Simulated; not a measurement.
# Eu4Zn4As6, PBEsol: a self-consistent calculation at fixed positions

Program: an electronic-structure code (development build), plane waves with its own PAW datasets. The cell is strained, with displaced atoms. It was generated, and needn't be a real material.

## Input

Lengths are in Å, energies in eV and positions fractional. Keys for the starting density, mixing and convergence are left out.

```yaml
crystal:
  lattice:
    - [-0.00154, 4.36788, 0.00117]
    - [8.224479, -2.186842, 0.039498]
    - [-1.023805, 2.181662, -9.782567]
  atoms:
    - { symbol: Eu, position: [0.268063, 0.862717, 0.339272] }
    - { symbol: Eu, position: [0.818591, 0.163555, 0.680895] }
    - { symbol: Eu, position: [0.349961, 0.728253, 0.93214] }
    - { symbol: Eu, position: [0.60212, 0.254728, 0.047217] }
    - { symbol: Zn, position: [0.059803, 0.753257, 0.67933] }
    - { symbol: Zn, position: [0.996018, 0.252446, 0.329656] }
    - { symbol: Zn, position: [0.417524, 0.465707, 0.647796] }
    - { symbol: Zn, position: [0.574795, 0.550931, 0.342376] }
    - { symbol: As, position: [0.090326, 0.012213, 0.882689] }
    - { symbol: As, position: [0.890502, 0.958334, 0.120091] }
    - { symbol: As, position: [0.116627, 0.503576, 0.197378] }
    - { symbol: As, position: [0.84269, 0.472025, 0.796659] }
    - { symbol: As, position: [0.359678, 0.217718, 0.470617] }
    - { symbol: As, position: [0.637775, 0.757799, 0.540437] }
kpoints:
  mp_grid: { grid: [4, 3, 2], shift: [0.5, 0.5, 0.5] }
magnetization:
  spin_polarized: false
scf:
  occupations: { method: fermi_dirac }
  lower_state_search: "off"
hamiltonian:
  pseudopotentials: { kind: paw }
  xc: pbesol
basis:
  ecutwfc: 420
```

## Result

- Free energy: -76642.5535 eV per cell, -5474.4681 eV per atom (its zero depends on the PAW datasets)
- Energy extrapolated to zero smearing: -76640.7466 eV per cell
- Valence electrons: 206
- k-points at the start of the run: 12
- Spin: not polarised

Electrons near each atom are the smooth valence density's integral over a sphere (radii in Å: Eu 1.40, Zn 1.40, As 1.40). The spheres may overlap, only waves up to 11 Å⁻¹ are summed, and the values aren't ionic charges.

| Atom | Electrons |
|---|---|
| Eu 1 | 14.71 |
| Eu 2 | 14.81 |
| Eu 3 | 14.70 |
| Eu 4 | 14.70 |
| Zn 5 | 11.19 |
| Zn 6 | 11.14 |
| Zn 7 | 11.23 |
| Zn 8 | 11.20 |
| As 9 | 14.06 |
| As 10 | 14.02 |
| As 11 | 14.07 |
| As 12 | 14.16 |
| As 13 | 14.13 |
| As 14 | 14.12 |

Long-wave Fourier components of the smooth valence density, as its integral over the cell times exp(-iG·r), in electrons:

| h k l | d, Å | Re | Im |
|---|---|---|---|
| 0 0 1 | 9.778 | -7.26 | 3.74 |
| 0 1 0 | 8.175 | -3.05 | 0.18 |
| 0 1 -1 | 6.637 | 14.0 | 1.44 |
| 0 1 1 | 5.961 | 5.21 | -1.75 |
| 0 0 2 | 4.889 | -9.38 | 2.24 |
| 0 1 -2 | 4.413 | 28.0 | -3.29 |
| 1 -1 1 | 4.149 | -9.97 | -4.95 |
| 1 0 0 | 4.149 | 8.09 | -4.33 |
| 1 -1 0 | 4.102 | 2.85 | 1.03 |
| 1 0 1 | 4.100 | 3.41 | 6.59 |
| 0 2 0 | 4.088 | -11.5 | 1.85 |
| 0 1 2 | 4.008 | 15.7 | 3.53 |
| 0 2 -1 | 3.926 | 13.4 | 8.88 |
| 0 2 1 | 3.633 | 36.7 | -1.15 |

This state isn't known to be the ground state.
